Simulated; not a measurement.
# O4Bi2K2, PBEsol: a self-consistent calculation at fixed positions

Program: an electronic-structure code (development build), plane waves with its own PAW datasets. The cell matches entry 1528047 of the Crystallography Open Database, at 1.046 times its volume per atom.

## Input

Lengths are in Å, energies in eV and positions fractional. Keys for the starting density, mixing and convergence are left out.

```yaml
crystal:
  lattice:
    - [3.972662, 4.009211, 0.0]
    - [3.972662, -4.009211, 0.0]
    - [3.468957, 0.0, -4.97263]
  atoms:
    - { symbol: O, position: [0.538, 0.906, 0.726] }
    - { symbol: O, position: [0.094, 0.462, 0.774] }
    - { symbol: O, position: [0.462, 0.094, 0.274] }
    - { symbol: O, position: [0.906, 0.538, 0.226] }
    - { symbol: Bi, position: [0.1447, 0.8553, 0.75] }
    - { symbol: Bi, position: [0.8553, 0.1447, 0.25] }
    - { symbol: K, position: [0.6166, 0.3834, 0.75] }
    - { symbol: K, position: [0.3834, 0.6166, 0.25] }
kpoints:
  mp_grid: { grid: [4, 4, 4], shift: [0.0, 0.0, 0.0] }
magnetization:
  spin_polarized: false
scf:
  occupations: { method: fermi_dirac }
  lower_state_search: "off"
hamiltonian:
  pseudopotentials: { kind: paw }
  xc: pbesol
basis:
  ecutwfc: 420
```

## Result

- Free energy: -29759.5152 eV per cell, -3719.9394 eV per atom (its zero depends on the PAW datasets)
- Energy extrapolated to zero smearing: -29759.5148 eV per cell
- Valence electrons: 72
- k-points at the start of the run: 24
- Spin: not polarised

Electrons near each atom are the smooth valence density's integral over a sphere (radii in Å: O 0.95, Bi 1.40, K 1.40). The spheres may overlap, only waves up to 11 Å⁻¹ are summed, and the values aren't ionic charges.

| Atom | Electrons |
|---|---|
| O 1 | 5.55 |
| O 2 | 5.55 |
| O 3 | 5.55 |
| O 4 | 5.55 |
| Bi 5 | 12.73 |
| Bi 6 | 12.73 |
| K 7 | 7.89 |
| K 8 | 7.89 |

Long-wave Fourier components of the smooth valence density, as its integral over the cell times exp(-iG·r), in electrons:

| h k l | d, Å | Re | Im |
|---|---|---|---|
| 0 1 0 | 5.057 | 1.96 | 0.00 |
| 1 0 0 | 5.057 | 1.96 | 0.00 |
| 0 1 1 | 4.755 | -14.7 | 0.00 |
| 1 0 1 | 4.755 | 14.7 | 0.00 |
| 1 -1 0 | 4.009 | -17.6 | 0.00 |
| 1 1 0 | 3.258 | 9.81 | 0.00 |
| 1 -1 1 | 3.121 | 12.7 | 0.00 |
| 1 -1 -1 | 3.121 | -12.7 | 0.00 |
| 1 1 2 | 2.953 | -11.3 | 0.00 |
| 0 1 -1 | 2.951 | 5.89 | 0.00 |
| 1 0 -1 | 2.951 | -5.89 | 0.00 |
| 0 2 1 | 2.815 | -34.9 | 0.00 |
| 2 0 1 | 2.815 | 34.9 | 0.00 |
| 0 1 2 | 2.771 | 1.14 | 0.00 |

This state isn't known to be the ground state.
